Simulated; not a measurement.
# SPb, r2SCAN with spin-orbit coupling: a self-consistent calculation at fixed positions

Program: an electronic-structure code (development build), plane waves with its own PAW datasets. The cell is a known structure type with other elements put in, at an estimated volume. It was generated, and needn't be a real material.

## Input

Lengths are in Å, energies in eV and positions fractional. Keys for the starting density, mixing and convergence are left out.

```yaml
crystal:
  lattice:
    - [0.0, 2.98504, 2.98504]
    - [2.98504, 0.0, 2.98504]
    - [2.98504, 2.98504, 0.0]
  atoms:
    - { symbol: S, position: [0.5, 0.5, 0.5] }
    - { symbol: Pb, position: [0.0, 0.0, 0.0] }
kpoints:
  mp_grid: { grid: [5, 5, 5], shift: [0.0, 0.0, 0.0] }
magnetization:
  noncollinear: true
  spin_orbit: true
scf:
  occupations: { method: gaussian, width: 0.0234 }
hamiltonian:
  pseudopotentials: { kind: paw_fr }
  xc: r2scan
basis:
  ecutwfc: 500
```

## Result

- Free energy: -12794.1080 eV per cell, -6397.0540 eV per atom (its zero depends on the PAW datasets)
- Energy extrapolated to zero smearing: -12794.1080 eV per cell
- Valence electrons: 20
- k-points at the start of the run: 10
- Spin: spinor wavefunctions, with every site's spin moment under 0.01 μB

Electrons near each atom are the smooth valence density's integral over a sphere (radii in Å: S 1.32, Pb 1.40). The spheres may overlap, only waves up to 11 Å⁻¹ are summed, and the values aren't ionic charges.

| Atom | Electrons |
|---|---|
| S 1 | 5.24 |
| Pb 2 | 11.85 |

Long-wave Fourier components of the smooth valence density, as its integral over the cell times exp(-iG·r), in electrons:

| h k l | d, Å | Re | Im |
|---|---|---|---|
| 0 1 0 | 3.447 | 5.19 | 0.00 |
| 1 0 0 | 3.447 | 5.19 | 0.00 |
| 0 0 1 | 3.447 | 5.19 | 0.00 |
| 1 1 1 | 3.447 | 5.19 | 0.00 |
| 0 1 1 | 2.985 | 10.1 | 0.00 |
| 1 0 1 | 2.985 | 10.1 | 0.00 |
| 1 1 0 | 2.985 | 10.1 | 0.00 |
| 0 1 -1 | 2.111 | 5.69 | 0.00 |
| 1 0 -1 | 2.111 | 5.69 | 0.00 |
| 1 1 2 | 2.111 | 5.69 | 0.00 |
| 1 2 1 | 2.111 | 5.69 | 0.00 |
| 1 -1 0 | 2.111 | 5.69 | 0.00 |
| 2 1 1 | 2.111 | 5.69 | 0.00 |
| 0 1 2 | 1.800 | 3.14 | 0.00 |

This state isn't known to be the ground state.
